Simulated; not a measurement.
# Fe2C2O6, a composed functional: a self-consistent calculation at fixed positions

Program: an electronic-structure code (development build), plane waves with its own PAW datasets. The cell matches entry 9014237 of the Crystallography Open Database, at 1.018 times its volume per atom.

## Input

Lengths are in Å, energies in eV and positions fractional. Keys for the starting density, mixing and convergence are left out.

```yaml
crystal:
  lattice:
    - [2.3029146, 1.3295849, 4.78788971]
    - [-2.3029146, 1.3295849, 4.78788971]
    - [0.0, -2.65917986, 4.78788971]
  atoms:
    - { symbol: Fe, position: [0.0, 0.0, 0.0] }
    - { symbol: Fe, position: [0.5, 0.5, 0.5] }
    - { symbol: C, position: [0.25, 0.25, 0.25] }
    - { symbol: C, position: [0.75, 0.75, 0.75] }
    - { symbol: O, position: [0.5279, 0.9721, 0.25] }
    - { symbol: O, position: [0.25, 0.5279, 0.9721] }
    - { symbol: O, position: [0.9721, 0.25, 0.5279] }
    - { symbol: O, position: [0.4721, 0.0279, 0.75] }
    - { symbol: O, position: [0.75, 0.4721, 0.0279] }
    - { symbol: O, position: [0.0279, 0.75, 0.4721] }
kpoints:
  mp_grid: { grid: [5, 5, 5], shift: [0.0, 0.0, 0.0] }
magnetization:
  spin_polarized: false
scf:
  occupations: { method: fermi_dirac }
  lower_state_search: "off"
hamiltonian:
  pseudopotentials: { kind: paw }
  xc: { exchange: pbe, correlation: pbe }
basis:
  ecutwfc: 420
```

## Result

- Free energy: -12862.6594 eV per cell, -1286.2659 eV per atom (its zero depends on the PAW datasets)
- Energy extrapolated to zero smearing: -12862.6406 eV per cell
- Valence electrons: 76
- k-points at the start of the run: 19
- Spin: not polarised

Electrons near each atom are the smooth valence density's integral over a sphere (radii in Å: Fe 1.40, C 1.06, O 0.95). The spheres may overlap, only waves up to 11 Å⁻¹ are summed, and the values aren't ionic charges.

| Atom | Electrons |
|---|---|
| Fe 1 | 15.84 |
| Fe 2 | 15.84 |
| C 3 | 6.03 |
| C 4 | 6.03 |
| O 5 | 5.98 |
| O 6 | 5.98 |
| O 7 | 5.98 |
| O 8 | 5.98 |
| O 9 | 5.98 |
| O 10 | 5.98 |

Long-wave Fourier components of the smooth valence density, as its integral over the cell times exp(-iG·r), in electrons:

| h k l | d, Å | Re | Im |
|---|---|---|---|
| 1 1 0 | 3.487 | 13.6 | 0.00 |
| 0 1 1 | 3.487 | 13.6 | 0.00 |
| 1 0 1 | 3.487 | 13.6 | 0.00 |
| 1 2 1 | 2.669 | 30.0 | 0.00 |
| 2 1 1 | 2.669 | 30.0 | 0.00 |
| 1 1 2 | 2.669 | 30.0 | 0.00 |
| 2 2 2 | 2.394 | -5.56 | 0.00 |
| 0 1 -1 | 2.303 | 12.7 | 0.00 |
| 1 0 -1 | 2.303 | 12.7 | 0.00 |
| 1 -1 0 | 2.303 | 12.7 | 0.00 |
| 1 2 0 | 2.075 | -14.6 | 0.00 |
| 0 2 1 | 2.075 | 14.6 | 0.00 |
| 0 1 2 | 2.075 | -14.6 | 0.00 |
| 2 1 0 | 2.075 | 14.6 | 0.00 |

This state isn't known to be the ground state.
